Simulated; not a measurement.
# C6N2H8, PBE: a self-consistent calculation at fixed positions

Program: an electronic-structure code (development build), plane waves with its own PAW datasets. The system is an isolated atom, molecule or cluster in a periodic box.

## Input

Lengths are in Å, energies in eV and positions fractional. Keys for the starting density, mixing and convergence are left out.

```yaml
crystal:
  lattice:
    - [16.790159, 0.0, 0.0]
    - [0.0, 15.923438, 0.0]
    - [0.0, 0.0, 16.062257]
  atoms:
    - { symbol: C, position: [0.54216035, 0.446143396, 0.523822726] }
    - { symbol: C, position: [0.465154681, 0.47121637, 0.520341977] }
    - { symbol: "N", position: [0.446863413, 0.53725032, 0.559422888] }
    - { symbol: C, position: [0.504684177, 0.584950807, 0.603638254] }
    - { symbol: C, position: [0.575801261, 0.55086134, 0.614476155] }
    - { symbol: C, position: [0.604259091, 0.48412433, 0.568052576] }
    - { symbol: C, position: [0.403447486, 0.422767965, 0.464865524] }
    - { symbol: "N", position: [0.383076231, 0.467769109, 0.39041178] }
    - { symbol: H, position: [0.554040151, 0.379456626, 0.487295755] }
    - { symbol: H, position: [0.485090445, 0.639615787, 0.637837543] }
    - { symbol: H, position: [0.61863303, 0.583043262, 0.642730418] }
    - { symbol: H, position: [0.658219085, 0.46506253, 0.573612027] }
    - { symbol: H, position: [0.429274854, 0.360384213, 0.439597148] }
    - { symbol: H, position: [0.360313272, 0.396410948, 0.5087906] }
    - { symbol: H, position: [0.421614518, 0.482504251, 0.357269582] }
    - { symbol: H, position: [0.341780915, 0.440787377, 0.36226317] }
kpoints:
  mp_grid: { grid: [1, 1, 1], shift: [0.0, 0.0, 0.0] }
magnetization:
  spin_polarized: false
scf:
  occupations: { method: gaussian, width: 0.1592 }
  lower_state_search: "off"
hamiltonian:
  pseudopotentials: { kind: paw }
  xc: pbe
basis:
  ecutwfc: 420
```

## Result

- Free energy: -2398.0373 eV per cell, -149.8773 eV per atom (its zero depends on the PAW datasets)
- Energy extrapolated to zero smearing: -2398.0373 eV per cell
- Valence electrons: 42
- k-points at the start of the run: 1
- Spin: not polarised

Electrons near each atom are the smooth valence density's integral over a sphere (radii in Å: C 1.06, N 1.02, H 0.66). The spheres may overlap, only waves up to 11 Å⁻¹ are summed, and the values aren't ionic charges.

| Atom | Electrons |
|---|---|
| C 1 | 4.64 |
| C 2 | 5.11 |
| N 3 | 5.48 |
| C 4 | 4.78 |
| C 5 | 4.98 |
| C 6 | 4.84 |
| C 7 | 4.65 |
| N 8 | 5.75 |
| H 9 | 0.74 |
| H 10 | 0.88 |
| H 11 | 1.01 |
| H 12 | 1.05 |
| H 13 | 0.82 |
| H 14 | 0.87 |
| H 15 | 1.29 |
| H 16 | 1.14 |

Long-wave Fourier components of the smooth valence density, as its integral over the cell times exp(-iG·r), in electrons:

| h k l | d, Å | Re | Im |
|---|---|---|---|
| 1 0 0 | 16.790 | -35.8 | -3.55 |
| 0 0 1 | 16.062 | -35.9 | 5.54 |
| 0 1 0 | 15.923 | -38.1 | -2.20 |
| 1 0 1 | 11.607 | 24.8 | -2.60 |
| 1 0 -1 | 11.607 | 36.8 | 8.79 |
| 1 1 0 | 11.554 | 30.1 | 4.36 |
| 1 -1 0 | 11.554 | 34.8 | 1.85 |
| 0 1 1 | 11.308 | 28.3 | -2.06 |
| 0 1 -1 | 11.308 | 37.0 | 7.68 |
| 1 1 1 | 9.379 | -16.6 | 1.12 |
| 1 1 -1 | 9.379 | -35.5 | -10.3 |
| 1 -1 1 | 9.379 | -28.0 | 3.59 |
| 1 -1 -1 | 9.379 | -31.6 | -5.07 |
| 2 0 0 | 8.395 | 20.8 | 5.20 |

This state isn't known to be the ground state.
